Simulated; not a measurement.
# Ni4Si4Gd2, PBE: a self-consistent calculation at fixed positions

Program: an electronic-structure code (development build), plane waves with its own PAW datasets. The cell is a known structure type with other elements put in, at an estimated volume. It was generated, and needn't be a real material.

## Input

Lengths are in Å, energies in eV and positions fractional. Keys for the starting density, mixing and convergence are left out.

```yaml
crystal:
  lattice:
    - [4.02985944, 0.0, 0.0]
    - [0.0, 4.02985944, 0.0]
    - [0.0, 0.0, 9.45374485]
  atoms:
    - { symbol: Ni, position: [0.0, 0.0, 0.0] }
    - { symbol: Ni, position: [0.5, 0.5, 0.0] }
    - { symbol: Si, position: [0.0, 0.0, 0.5] }
    - { symbol: Si, position: [0.5, 0.5, 0.5] }
    - { symbol: Ni, position: [0.0, 0.5, 0.376] }
    - { symbol: Ni, position: [0.5, 0.0, 0.624] }
    - { symbol: Si, position: [0.0, 0.5, 0.131] }
    - { symbol: Si, position: [0.5, 0.0, 0.869] }
    - { symbol: Gd, position: [0.0, 0.5, 0.744] }
    - { symbol: Gd, position: [0.5, 0.0, 0.256] }
kpoints:
  mp_grid: { grid: [5, 5, 2], shift: [0.5, 0.5, 0.5] }
magnetization:
  spin_polarized: true
scf:
  occupations: { method: fermi_dirac }
hamiltonian:
  pseudopotentials: { kind: paw }
  xc: pbe
basis:
  ecutwfc: 420
```

## Result

- Free energy: -44575.0036 eV per cell, -4457.5004 eV per atom (its zero depends on the PAW datasets)
- Energy extrapolated to zero smearing: -44574.9014 eV per cell
- Valence electrons: 124
- k-points at the start of the run: 25 (the crystal's symmetry wasn't imposed)
- Spin: collinear
- Total spin moment of the cell: about 0.0 μB

Electrons near each atom are the smooth valence density's integral over a sphere (radii in Å: Ni 1.38, Si 1.40, Gd 1.40). The spheres may overlap, only waves up to 11 Å⁻¹ are summed, and the values aren't ionic charges. The spin moments are the program's own, from other spheres that don't overlap.

| Atom | Electrons | Spin moment, μB |
|---|---|---|
| Ni 1 | 17.79 | 0.00 |
| Ni 2 | 17.79 | 0.00 |
| Si 3 | 3.64 | 0.00 |
| Si 4 | 3.64 | 0.00 |
| Ni 5 | 18.13 | -0.01 |
| Ni 6 | 18.13 | 0.01 |
| Si 7 | 3.63 | 0.01 |
| Si 8 | 3.63 | -0.01 |
| Gd 9 | 15.79 | 6.97 |
| Gd 10 | 15.79 | -6.97 |

Long-wave Fourier components of the smooth valence density, as its integral over the cell times exp(-iG·r), in electrons:

| h k l | d, Å | Re | Im |
|---|---|---|---|
| 0 0 1 | 9.454 | 6.56 | 0.00 |
| 0 0 2 | 4.727 | 8.80 | 0.00 |
| 0 1 1 | 3.707 | 0.00 | -0.88 |
| 0 1 -1 | 3.707 | 0.00 | 0.88 |
| 1 0 1 | 3.707 | 0.00 | 0.88 |
| 1 0 -1 | 3.707 | 0.00 | -0.88 |
| 0 0 3 | 3.151 | 45.4 | 0.00 |
| 0 1 2 | 3.067 | 0.00 | -23.7 |
| 0 1 -2 | 3.067 | 0.00 | 23.7 |
| 1 0 2 | 3.067 | 0.00 | 23.7 |
| 1 0 -2 | 3.067 | 0.00 | -23.7 |
| 1 1 0 | 2.849 | -19.8 | 0.00 |
| 1 -1 0 | 2.849 | -19.8 | 0.00 |
| 1 1 1 | 2.728 | 42.4 | 0.00 |

This state isn't known to be the ground state.
